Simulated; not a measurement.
# Ga3Y, PBE: a self-consistent calculation at fixed positions

Program: an electronic-structure code (development build), plane waves with its own PAW datasets. The cell is a crystal's, with a point defect. It was generated, and needn't be a real material.

## Input

Lengths are in Å, energies in eV and positions fractional. Keys for the starting density, mixing and convergence are left out.

```yaml
crystal:
  lattice:
    - [4.324402, 0.013474, 0.012401]
    - [0.013474, 4.265093, -0.006952]
    - [0.012401, -0.006952, 4.287559]
  atoms:
    - { symbol: Ga, position: [0.983763, 0.501614, 0.519361] }
    - { symbol: Ga, position: [0.498815, 0.980141, 0.503569] }
    - { symbol: "Y", position: [0.518728, 0.502693, 0.963657] }
    - { symbol: Ga, position: [0.992718, 0.004291, 0.022898] }
kpoints:
  mp_grid: { grid: [4, 4, 4], shift: [0.5, 0.0, 0.0] }
magnetization:
  spin_polarized: false
scf:
  occupations: { method: fermi_dirac }
  lower_state_search: "off"
hamiltonian:
  pseudopotentials: { kind: paw }
  xc: pbe
basis:
  ecutwfc: 420
```

## Result

- Free energy: -15199.6279 eV per cell, -3799.9070 eV per atom (its zero depends on the PAW datasets)
- Energy extrapolated to zero smearing: -15199.5992 eV per cell
- Valence electrons: 50
- k-points at the start of the run: 32
- Spin: not polarised

Electrons near each atom are the smooth valence density's integral over a sphere (radii in Å: Ga 1.40, Y 1.40). The spheres may overlap, only waves up to 11 Å⁻¹ are summed, and the values aren't ionic charges.

| Atom | Electrons |
|---|---|
| Ga 1 | 12.00 |
| Ga 2 | 11.98 |
| Y 3 | 9.03 |
| Ga 4 | 11.97 |

Long-wave Fourier components of the smooth valence density, as its integral over the cell times exp(-iG·r), in electrons:

| h k l | d, Å | Re | Im |
|---|---|---|---|
| 1 0 0 | 4.324 | 3.26 | 2.38 |
| 0 0 1 | 4.287 | -3.51 | 1.70 |
| 0 1 0 | 4.265 | 3.22 | 1.27 |
| 1 0 1 | 3.054 | 3.84 | -1.45 |
| 1 1 0 | 3.046 | -3.79 | -2.61 |
| 1 0 -1 | 3.036 | 4.25 | 1.78 |
| 0 1 -1 | 3.029 | 4.02 | 2.04 |
| 1 -1 0 | 3.027 | -3.80 | 0.17 |
| 0 1 1 | 3.019 | 3.83 | -4.79 |
| 1 1 1 | 2.485 | 28.2 | 0.01 |
| 1 1 -1 | 2.481 | 27.6 | 2.85 |
| 1 -1 1 | 2.480 | 28.1 | -1.27 |
| 1 -1 -1 | 2.466 | 27.5 | 1.55 |
| 2 0 0 | 2.162 | 25.0 | 1.52 |

This state isn't known to be the ground state.
